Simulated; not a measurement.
# S8B4Ba2, PBE: a self-consistent calculation at fixed positions

Program: an electronic-structure code (development build), plane waves with its own PAW datasets. The cell is strained, with displaced atoms. It was generated, and needn't be a real material.

## Input

Lengths are in Å, energies in eV and positions fractional. Keys for the starting density, mixing and convergence are left out.

```yaml
crystal:
  lattice:
    - [6.51159, -0.179062, 0.128502]
    - [3.467274, -7.949969, 0.219039]
    - [2.004672, 0.052926, -5.577078]
  atoms:
    - { symbol: S, position: [0.27526, 0.032587, 0.770645] }
    - { symbol: S, position: [0.309014, 0.968076, 0.264931] }
    - { symbol: B, position: [0.86353, 0.728635, 0.624643] }
    - { symbol: B, position: [0.611078, 0.259947, 0.111097] }
    - { symbol: B, position: [0.445165, 0.051675, 0.940522] }
    - { symbol: B, position: [0.48699, 0.956336, 0.439282] }
    - { symbol: S, position: [0.426615, 0.270394, 0.944669] }
    - { symbol: S, position: [0.696658, 0.733913, 0.454782] }
    - { symbol: Ba, position: [0.907737, 0.314052, 0.529228] }
    - { symbol: Ba, position: [0.197016, 0.688825, 0.03041] }
    - { symbol: S, position: [0.684998, 0.101563, 0.321062] }
    - { symbol: S, position: [0.779669, 0.898577, 0.847443] }
    - { symbol: S, position: [0.144561, 0.578575, 0.581083] }
    - { symbol: S, position: [0.712802, 0.432018, 0.082315] }
kpoints:
  mp_grid: { grid: [3, 3, 3], shift: [0.5, 0.0, 0.5] }
magnetization:
  spin_polarized: false
scf:
  occupations: { method: fermi_dirac }
  lower_state_search: "off"
hamiltonian:
  pseudopotentials: { kind: paw }
  xc: pbe
basis:
  ecutwfc: 420
```

## Result

- Free energy: -19751.8299 eV per cell, -1410.8450 eV per atom (its zero depends on the PAW datasets)
- Energy extrapolated to zero smearing: -19751.8299 eV per cell
- Valence electrons: 80
- k-points at the start of the run: 14
- Spin: not polarised

Electrons near each atom are the smooth valence density's integral over a sphere (radii in Å: S 1.32, B 1.15, Ba 1.40). The spheres may overlap, only waves up to 11 Å⁻¹ are summed, and the values aren't ionic charges.

| Atom | Electrons |
|---|---|
| S 1 | 5.68 |
| S 2 | 5.69 |
| B 3 | 3.71 |
| B 4 | 3.46 |
| B 5 | 3.40 |
| B 6 | 3.36 |
| S 7 | 5.77 |
| S 8 | 5.86 |
| Ba 9 | 7.34 |
| Ba 10 | 7.35 |
| S 11 | 5.58 |
| S 12 | 5.63 |
| S 13 | 5.65 |
| S 14 | 5.47 |

Long-wave Fourier components of the smooth valence density, as the integral over the cell of the density times exp(-iG·r), in electrons:

| h k l | d, Å | Re | Im |
|---|---|---|---|
| 0 1 0 | 7.847 | 6.41 | 0.23 |
| 1 1 0 | 5.864 | -5.61 | 3.12 |
| 1 0 0 | 5.615 | -4.05 | 2.72 |
| 0 0 1 | 5.612 | 0.89 | -0.09 |
| 1 1 1 | 4.815 | 5.93 | 2.64 |
| 1 0 1 | 4.764 | -5.29 | -1.22 |
| 0 1 -1 | 4.649 | 2.80 | -1.94 |
| 0 1 1 | 4.486 | -1.57 | -2.72 |
| 1 2 0 | 4.120 | -14.3 | -7.45 |
| 0 2 0 | 3.924 | -1.41 | -0.42 |
| 1 -1 0 | 3.868 | -12.9 | -7.39 |
| 1 2 1 | 3.659 | -0.52 | 3.81 |
| 1 -1 1 | 3.593 | 0.83 | -3.89 |
| 1 1 -1 | 3.569 | 10.2 | 13.0 |

This state isn't known to be the ground state.
